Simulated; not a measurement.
# SnI4, BLYP: a self-consistent calculation at fixed positions

Program: an electronic-structure code (development build), plane waves with its own PAW datasets. The cell matches entry 1010043 of the Crystallography Open Database, at 0.985 times its volume per atom.

## Input

Lengths are in Å, energies in eV and positions fractional. Keys for the starting density, mixing and convergence are left out.

```yaml
crystal:
  lattice:
    - [6.088419, 0.0, 0.0]
    - [0.0, 6.088419, 0.0]
    - [0.0, 0.0, 6.088419]
  atoms:
    - { symbol: Sn, position: [0.0, 0.0, 0.0] }
    - { symbol: I, position: [0.25, 0.25, 0.25] }
    - { symbol: I, position: [0.75, 0.75, 0.25] }
    - { symbol: I, position: [0.25, 0.75, 0.75] }
    - { symbol: I, position: [0.75, 0.25, 0.75] }
kpoints:
  mp_grid: { grid: [3, 3, 3], shift: [0.0, 0.0, 0.0] }
magnetization:
  spin_polarized: false
scf:
  occupations: { method: fermi_dirac }
  lower_state_search: "off"
hamiltonian:
  pseudopotentials: { kind: paw }
  xc: blyp
basis:
  ecutwfc: 420
```

## Result

- Free energy: -36164.7821 eV per cell, -7232.9564 eV per atom (its zero depends on the PAW datasets)
- Energy extrapolated to zero smearing: -36164.7813 eV per cell
- Valence electrons: 82
- k-points at the start of the run: 4
- Spin: not polarised

Electrons near each atom are the smooth valence density's integral over a sphere (radii in Å: Sn 1.40, I 1.40). The spheres may overlap, only waves up to 11 Å⁻¹ are summed, and the values aren't ionic charges.

| Atom | Electrons |
|---|---|
| Sn 1 | 12.32 |
| I 2 | 15.12 |
| I 3 | 15.12 |
| I 4 | 15.12 |
| I 5 | 15.12 |

Long-wave Fourier components of the smooth valence density, as its integral over the cell times exp(-iG·r), in electrons:

| h k l | d, Å | Re | Im |
|---|---|---|---|
| 0 0 1 | 6.088 | 11.8 | 0.00 |
| 0 1 0 | 6.088 | 11.8 | 0.00 |
| 1 0 0 | 6.088 | 11.8 | 0.00 |
| 0 1 1 | 4.305 | 10.0 | 0.00 |
| 0 1 -1 | 4.305 | 10.0 | 0.00 |
| 1 0 1 | 4.305 | 10.0 | 0.00 |
| 1 0 -1 | 4.305 | 10.0 | 0.00 |
| 1 1 0 | 4.305 | 10.0 | 0.00 |
| 1 -1 0 | 4.305 | 10.0 | 0.00 |
| 1 1 1 | 3.515 | 9.17 | 45.8 |
| 1 1 -1 | 3.515 | 9.17 | -45.8 |
| 1 -1 1 | 3.515 | 9.17 | -45.8 |
| 1 -1 -1 | 3.515 | 9.17 | 45.8 |
| 0 0 2 | 3.044 | -32.7 | 0.00 |

This state isn't known to be the ground state.
